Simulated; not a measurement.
# Ge8Ca4Be8, PBE: a self-consistent calculation at fixed positions

Program: an electronic-structure code (development build), plane waves with its own PAW datasets. The cell is disordered. It was generated, and needn't be a real material.

## Input

Lengths are in Å, energies in eV and positions fractional. Keys for the starting density, mixing and convergence are left out.

```yaml
crystal:
  lattice:
    - [9.547462, -0.480355, 0.737595]
    - [1.346864, 6.284932, -0.209484]
    - [0.838956, -0.050107, 6.04109]
  atoms:
    - { symbol: Ge, position: [0.221428, 0.046264, 0.216928] }
    - { symbol: Ge, position: [0.12306, 0.649586, 0.178837] }
    - { symbol: Ge, position: [0.398331, 0.485311, 0.940504] }
    - { symbol: Ge, position: [0.65992, 0.798818, 0.471353] }
    - { symbol: Ca, position: [0.41996, 0.044054, 0.781939] }
    - { symbol: Ca, position: [0.902966, 0.23241, 0.954615] }
    - { symbol: Ca, position: [0.644671, 0.360394, 0.562301] }
    - { symbol: Ca, position: [0.93339, 0.99614, 0.455724] }
    - { symbol: Be, position: [0.237258, 0.750331, 0.809096] }
    - { symbol: Be, position: [0.23481, 0.324194, 0.581841] }
    - { symbol: Be, position: [0.709728, 0.942001, 0.806514] }
    - { symbol: Be, position: [0.828939, 0.616222, 0.674907] }
    - { symbol: Ge, position: [0.640051, 0.078683, 0.184513] }
    - { symbol: Ge, position: [0.35857, 0.759037, 0.419682] }
    - { symbol: Ge, position: [0.983927, 0.777344, 0.859518] }
    - { symbol: Ge, position: [0.611644, 0.657182, 0.007539] }
    - { symbol: Be, position: [0.397633, 0.265215, 0.253831] }
    - { symbol: Be, position: [0.951497, 0.41691, 0.36409] }
    - { symbol: Be, position: [0.174284, 0.326451, 0.960823] }
    - { symbol: Be, position: [0.828915, 0.632803, 0.154643] }
kpoints:
  mp_grid: { grid: [2, 3, 3], shift: [0.5, 0.5, 0.0] }
magnetization:
  spin_polarized: false
scf:
  occupations: { method: gaussian, width: 0.1538 }
  lower_state_search: "off"
hamiltonian:
  pseudopotentials: { kind: paw }
  xc: pbe
basis:
  ecutwfc: 420
```

## Result

- Free energy: -42363.3956 eV per cell, -2118.1698 eV per atom (its zero depends on the PAW datasets)
- Energy extrapolated to zero smearing: -42363.3366 eV per cell
- Valence electrons: 168
- k-points at the start of the run: 9
- Spin: not polarised

Electrons near each atom are the smooth valence density's integral over a sphere (radii in Å: Ge 1.40, Ca 1.40, Be 1.31). The spheres may overlap, only waves up to 11 Å⁻¹ are summed, and the values aren't ionic charges.

| Atom | Electrons |
|---|---|
| Ge 1 | 12.92 |
| Ge 2 | 12.93 |
| Ge 3 | 13.01 |
| Ge 4 | 13.10 |
| Ca 5 | 8.60 |
| Ca 6 | 8.52 |
| Ca 7 | 8.52 |
| Ca 8 | 8.58 |
| Be 9 | 1.81 |
| Be 10 | 1.45 |
| Be 11 | 1.95 |
| Be 12 | 1.87 |
| Ge 13 | 12.96 |
| Ge 14 | 12.73 |
| Ge 15 | 13.03 |
| Ge 16 | 12.88 |
| Be 17 | 1.77 |
| Be 18 | 1.65 |
| Be 19 | 1.79 |
| Be 20 | 1.84 |

Long-wave Fourier components of the smooth valence density, as its integral over the cell times exp(-iG·r), in electrons:

| h k l | d, Å | Re | Im |
|---|---|---|---|
| 1 0 0 | 9.241 | -14.9 | 1.82 |
| 0 1 0 | 6.344 | 11.5 | 29.4 |
| 0 0 1 | 5.952 | 16.2 | -16.9 |
| 1 1 0 | 5.681 | 10.1 | 5.31 |
| 1 0 1 | 5.590 | -4.50 | -8.47 |
| 1 -1 0 | 4.872 | 2.78 | 2.50 |
| 2 0 0 | 4.620 | 2.16 | -10.9 |
| 1 0 -1 | 4.571 | 15.0 | -7.16 |
| 0 1 -1 | 4.446 | -19.6 | 7.25 |
| 1 1 1 | 4.313 | -2.96 | 11.7 |
| 0 1 1 | 4.243 | -12.3 | -17.8 |
| 2 0 1 | 4.110 | -13.3 | 20.8 |
| 1 -1 1 | 4.084 | 13.7 | 10.0 |
| 2 1 0 | 4.064 | 5.16 | 6.63 |

This state isn't known to be the ground state.
